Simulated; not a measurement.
# Ni4Ge4AuTe2, a composed functional: a self-consistent calculation at fixed positions

Program: an electronic-structure code (development build), plane waves with its own PAW datasets. The cell is a stack of two films. It was generated, and needn't be a real material.

## Input

Lengths are in Å, energies in eV and positions fractional. Keys for the starting density, mixing and convergence are left out.

```yaml
crystal:
  lattice:
    - [3.725095, -0.008249, 0.074544]
    - [-0.013131, 5.333191, 0.030391]
    - [0.187588, 0.053806, 9.361003]
  atoms:
    - { symbol: Ni, position: [0.825039, 0.553044, 0.142906], spin: 2.0 }
    - { symbol: Ni, position: [0.29688, 0.171097, 0.136309], spin: 2.0 }
    - { symbol: Ni, position: [0.305481, 0.040445, 0.404096], spin: 2.0 }
    - { symbol: Ni, position: [0.841096, 0.668123, 0.397624], spin: 2.0 }
    - { symbol: Ge, position: [0.783371, 0.911004, 0.230888] }
    - { symbol: Ge, position: [0.286201, 0.751695, 0.020208] }
    - { symbol: Ge, position: [0.300738, 0.421278, 0.286818] }
    - { symbol: Ge, position: [0.840147, 0.266711, 0.499219] }
    - { symbol: Au, position: [0.529173, 0.478239, 0.643306] }
    - { symbol: Te, position: [0.513892, 0.156642, 0.926725] }
    - { symbol: Te, position: [0.114115, 0.719752, 0.79019] }
kpoints:
  mp_grid: { grid: [5, 4, 2], shift: [0.0, 0.0, 0.0] }
magnetization:
  spin_polarized: true
scf:
  occupations: { method: gaussian, width: 0.1047 }
hamiltonian:
  pseudopotentials: { kind: paw }
  xc:
    exchange: { pbe: { weight: 1.0, kappa: 1.017, mu: 0.2757 } }
    correlation: pbe
basis:
  ecutwfc: 420
```

## Result

- Free energy: -68063.3400 eV per cell, -6187.5764 eV per atom (its zero depends on the PAW datasets)
- Energy extrapolated to zero smearing: -68063.3237 eV per cell
- Valence electrons: 179
- k-points at the start of the run: 22
- Spin: collinear, with every site's spin moment under 0.01 μB

Electrons near each atom are the smooth valence density's integral over a sphere (radii in Å: Ni 1.38, Ge 1.40, Au 1.40, Te 1.40). The spheres may overlap, only waves up to 11 Å⁻¹ are summed, and the values aren't ionic charges.

| Atom | Electrons |
|---|---|
| Ni 1 | 18.20 |
| Ni 2 | 18.78 |
| Ni 3 | 17.86 |
| Ni 4 | 18.11 |
| Ge 5 | 13.72 |
| Ge 6 | 13.53 |
| Ge 7 | 13.80 |
| Ge 8 | 13.68 |
| Au 9 | 18.34 |
| Te 10 | 14.46 |
| Te 11 | 14.44 |

Long-wave Fourier components of the smooth valence density, as its integral over the cell times exp(-iG·r), in electrons:

| h k l | d, Å | Re | Im |
|---|---|---|---|
| 0 0 1 | 9.355 | -1.63 | -39.9 |
| 0 1 0 | 5.333 | -12.6 | 1.60 |
| 0 0 2 | 4.678 | -1.40 | -0.51 |
| 0 1 1 | 4.656 | 5.25 | -2.26 |
| 0 1 -1 | 4.610 | 12.9 | 15.5 |
| 1 0 0 | 3.723 | -8.48 | -7.36 |
| 0 1 2 | 3.537 | 1.78 | 10.8 |
| 1 0 1 | 3.508 | -4.31 | -27.1 |
| 0 1 -2 | 3.497 | 22.3 | -35.2 |
| 1 0 -1 | 3.412 | -9.87 | -7.59 |
| 0 0 3 | 3.118 | -7.78 | -19.3 |
| 1 -1 0 | 3.060 | 6.49 | -46.2 |
| 1 1 0 | 3.045 | -20.9 | 3.64 |
| 1 0 2 | 2.971 | 2.34 | 7.80 |

This state isn't known to be the ground state.
